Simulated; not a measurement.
# Ni2Pt4Ag2, r2SCAN: a self-consistent calculation at fixed positions

Program: an electronic-structure code (development build), plane waves with its own PAW datasets. The cell is a known structure type with other elements put in, at an estimated volume. It was generated, and needn't be a real material.

## Input

Lengths are in Å, energies in eV and positions fractional. Keys for the starting density, mixing and convergence are left out.

```yaml
crystal:
  lattice:
    - [1.65370813, 2.86430541, 0.0]
    - [-1.65370813, 2.86430541, 0.0]
    - [0.0, 0.0, 13.48977742]
  atoms:
    - { symbol: Ni, position: [0.0, 0.0, 0.0] }
    - { symbol: Ni, position: [0.0, 0.0, 0.5] }
    - { symbol: Pt, position: [0.33333, 0.33334, 0.08333] }
    - { symbol: Pt, position: [0.66667, 0.66666, 0.58333] }
    - { symbol: Pt, position: [0.33333, 0.33334, 0.41667] }
    - { symbol: Pt, position: [0.66667, 0.66666, 0.91667] }
    - { symbol: Ag, position: [0.33333, 0.33334, 0.25] }
    - { symbol: Ag, position: [0.66667, 0.66666, 0.75] }
kpoints:
  mp_grid: { grid: [6, 6, 2], shift: [0.0, 0.0, 0.5] }
magnetization:
  spin_polarized: false
scf:
  occupations: { method: fermi_dirac }
  lower_state_search: "off"
hamiltonian:
  pseudopotentials: { kind: paw }
  xc: r2scan
basis:
  ecutwfc: 500
```

## Result

- Free energy: -77034.1159 eV per cell, -9629.2645 eV per atom (its zero depends on the PAW datasets)
- Energy extrapolated to zero smearing: -77034.0238 eV per cell
- Valence electrons: 146
- k-points at the start of the run: 7
- Spin: not polarised

Electrons near each atom are the smooth valence density's integral over a sphere (radii in Å: Ni 1.38, Pt 1.40, Ag 1.40). The spheres may overlap, only waves up to 11 Å⁻¹ are summed, and the values aren't ionic charges.

| Atom | Electrons |
|---|---|
| Ni 1 | 19.45 |
| Ni 2 | 19.45 |
| Pt 3 | 17.55 |
| Pt 4 | 17.55 |
| Pt 5 | 17.55 |
| Pt 6 | 17.55 |
| Ag 7 | 18.57 |
| Ag 8 | 18.57 |

Long-wave Fourier components of the smooth valence density, as its integral over the cell times exp(-iG·r), in electrons:

| h k l | d, Å | Re | Im |
|---|---|---|---|
| 0 0 2 | 6.745 | 31.4 | 0.00 |
| 0 0 4 | 3.372 | 32.0 | 0.00 |
| 0 1 0 | 2.864 | -6.33 | 0.00 |
| 1 0 0 | 2.864 | -6.33 | 0.00 |
| 1 1 0 | 2.864 | -6.33 | 0.00 |
| 0 1 1 | 2.802 | -38.4 | 0.00 |
| 0 1 -1 | 2.802 | 38.4 | 0.00 |
| 1 0 1 | 2.802 | -38.4 | 0.00 |
| 1 0 -1 | 2.802 | 38.4 | 0.00 |
| 1 1 1 | 2.802 | 38.4 | 0.00 |
| 1 1 -1 | 2.802 | -38.4 | 0.00 |
| 0 1 2 | 2.636 | 27.2 | 0.00 |
| 0 1 -2 | 2.636 | 27.2 | 0.00 |
| 1 0 2 | 2.636 | 27.2 | 0.00 |

This state isn't known to be the ground state.
